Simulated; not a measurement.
# TlMnF4, PBE with spin-orbit coupling: a self-consistent calculation at fixed positions

Program: an electronic-structure code (development build), plane waves with its own PAW datasets. The cell is a known structure type with other elements put in, at an estimated volume. It was generated, and needn't be a real material.

## Input

Lengths are in Å, energies in eV and positions fractional. Keys for the starting density, mixing and convergence are left out.

```yaml
crystal:
  lattice:
    - [3.67656416, 0.0, 0.0]
    - [0.0, 3.67656416, 0.0]
    - [0.0, 0.0, 6.4617943]
  atoms:
    - { symbol: Tl, position: [0.5, 0.5, 0.5] }
    - { symbol: Mn, position: [0.0, 0.0, 0.0], spin: 4.5, spin_axis: [1.0, 0.0, 0.0] }
    - { symbol: F, position: [0.5, 0.0, 0.0] }
    - { symbol: F, position: [0.0, 0.5, 0.0] }
    - { symbol: F, position: [0.0, 0.0, 0.2737] }
    - { symbol: F, position: [0.0, 0.0, 0.7263] }
kpoints:
  mp_grid: { grid: [5, 5, 3], shift: [0.0, 0.0, 0.5] }
magnetization:
  noncollinear: true
  spin_orbit: true
scf:
  occupations: { method: fermi_dirac }
hamiltonian:
  pseudopotentials: { kind: paw_fr }
  xc: pbe
basis:
  ecutwfc: 420
```

## Result

- Free energy: -18613.8697 eV per cell, -3102.3116 eV per atom (its zero depends on the PAW datasets)
- Energy extrapolated to zero smearing: -18613.8517 eV per cell
- Valence electrons: 56
- k-points at the start of the run: 18
- Spin: spinor wavefunctions
- Total spin moment of the cell: about (3.9, 0.0, 0.0) μB

Electrons near each atom are the smooth valence density's integral over a sphere (radii in Å: Tl 1.40, Mn 1.40, F 0.96). The spheres may overlap, only waves up to 11 Å⁻¹ are summed, and the values aren't ionic charges. The spin moments are the program's own, under a smooth weight round each atom that overlaps its neighbours', so an atom can show some of a neighbour's spin and they needn't add up to the total.

| Atom | Electrons | Spin moment (x, y, z), μB |
|---|---|---|
| Tl 1 | 11.10 | 0.01, 0.00, 0.00 |
| Mn 2 | 16.59 | 3.36, 0.00, 0.00 |
| F 3 | 6.82 | 0.58, 0.00, 0.00 |
| F 4 | 6.82 | 0.58, 0.00, 0.00 |
| F 5 | 6.75 | 0.35, 0.00, 0.00 |
| F 6 | 6.75 | 0.35, 0.00, 0.00 |

Long-wave Fourier components of the smooth valence density, as the integral over the cell of the density times exp(-iG·r), in electrons:

| h k l | d, Å | Re | Im |
|---|---|---|---|
| 0 0 1 | 6.462 | 13.9 | 0.00 |
| 0 1 0 | 3.677 | 15.0 | 0.00 |
| 1 0 0 | 3.677 | 15.0 | 0.00 |
| 0 0 2 | 3.231 | 18.5 | 0.00 |
| 0 1 1 | 3.196 | 16.2 | 0.00 |
| 0 1 -1 | 3.196 | 16.2 | 0.00 |
| 1 0 1 | 3.196 | 16.2 | 0.00 |
| 1 0 -1 | 3.196 | 16.2 | 0.00 |
| 1 1 0 | 2.600 | 15.2 | 0.00 |
| 1 -1 0 | 2.600 | 15.2 | 0.00 |
| 0 1 2 | 2.427 | -5.64 | 0.00 |
| 0 1 -2 | 2.427 | -5.64 | 0.00 |
| 1 0 2 | 2.427 | -5.64 | 0.00 |
| 1 0 -2 | 2.427 | -5.64 | 0.00 |

This state isn't known to be the ground state.
